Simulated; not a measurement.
# Li4C2O6, PBE: a self-consistent calculation at fixed positions

Program: an electronic-structure code (development build), plane waves with its own PAW datasets. The cell is strained, with displaced atoms. It was generated, and needn't be a real material.

## Input

Lengths are in Å, energies in eV and positions fractional. Keys for the starting density, mixing and convergence are left out.

```yaml
crystal:
  lattice:
    - [4.019038, 2.417254, -0.019063]
    - [4.018924, -2.417063, 0.010423]
    - [2.508272, 0.033412, -5.43799]
  atoms:
    - { symbol: Li, position: [0.64138, 0.756669, 0.164005] }
    - { symbol: Li, position: [0.246204, 0.35044, 0.352477] }
    - { symbol: Li, position: [0.361755, 0.248557, 0.837136] }
    - { symbol: Li, position: [0.755794, 0.635678, 0.671934] }
    - { symbol: C, position: [0.067045, 0.930303, 0.755159] }
    - { symbol: C, position: [0.929198, 0.066044, 0.24406] }
    - { symbol: O, position: [0.305829, 0.6856, 0.763605] }
    - { symbol: O, position: [0.680701, 0.315466, 0.256084] }
    - { symbol: O, position: [0.071418, 0.202825, 0.691444] }
    - { symbol: O, position: [0.796308, 0.929586, 0.816] }
    - { symbol: O, position: [0.921293, 0.794396, 0.311032] }
    - { symbol: O, position: [0.206387, 0.098491, 0.186773] }
kpoints:
  mp_grid: { grid: [5, 5, 4], shift: [0.5, 0.0, 0.0] }
magnetization:
  spin_polarized: false
scf:
  occupations: { method: fermi_dirac }
  lower_state_search: "off"
hamiltonian:
  pseudopotentials: { kind: paw }
  xc: pbe
basis:
  ecutwfc: 420
```

## Result

- Free energy: -4731.0588 eV per cell, -394.2549 eV per atom (its zero depends on the PAW datasets)
- Energy extrapolated to zero smearing: -4731.0588 eV per cell
- Valence electrons: 56
- k-points at the start of the run: 51
- Spin: not polarised

Electrons near each atom are the smooth valence density's integral over a sphere (radii in Å: Li 1.40, C 1.06, O 0.95). The spheres may overlap, only waves up to 11 Å⁻¹ are summed, and the values aren't ionic charges.

| Atom | Electrons |
|---|---|
| Li 1 | 3.95 |
| Li 2 | 4.14 |
| Li 3 | 4.02 |
| Li 4 | 3.84 |
| C 5 | 7.35 |
| C 6 | 6.70 |
| O 7 | 6.21 |
| O 8 | 6.14 |
| O 9 | 6.19 |
| O 10 | 6.22 |
| O 11 | 6.15 |
| O 12 | 6.04 |

Long-wave Fourier components of the smooth valence density, as its integral over the cell times exp(-iG·r), in electrons:

| h k l | d, Å | Re | Im |
|---|---|---|---|
| 0 0 1 | 5.435 | 0.73 | 0.16 |
| 0 1 0 | 4.039 | 9.83 | -0.86 |
| 1 0 0 | 4.020 | 10.2 | 0.06 |
| 1 1 1 | 3.873 | 0.26 | 1.30 |
| 1 0 1 | 3.686 | 2.35 | 0.29 |
| 0 1 1 | 3.654 | -2.20 | 0.72 |
| 1 1 0 | 3.648 | 3.82 | 0.63 |
| 0 1 -1 | 2.944 | 8.64 | 0.27 |
| 1 0 -1 | 2.913 | -8.16 | -0.86 |
| 1 1 2 | 2.819 | -23.2 | 1.19 |
| 0 0 2 | 2.717 | -27.3 | 1.48 |
| 1 1 -1 | 2.570 | 0.09 | -0.84 |
| 1 0 2 | 2.556 | -7.97 | -0.75 |
| 0 1 2 | 2.530 | -8.46 | 0.01 |

This state isn't known to be the ground state.
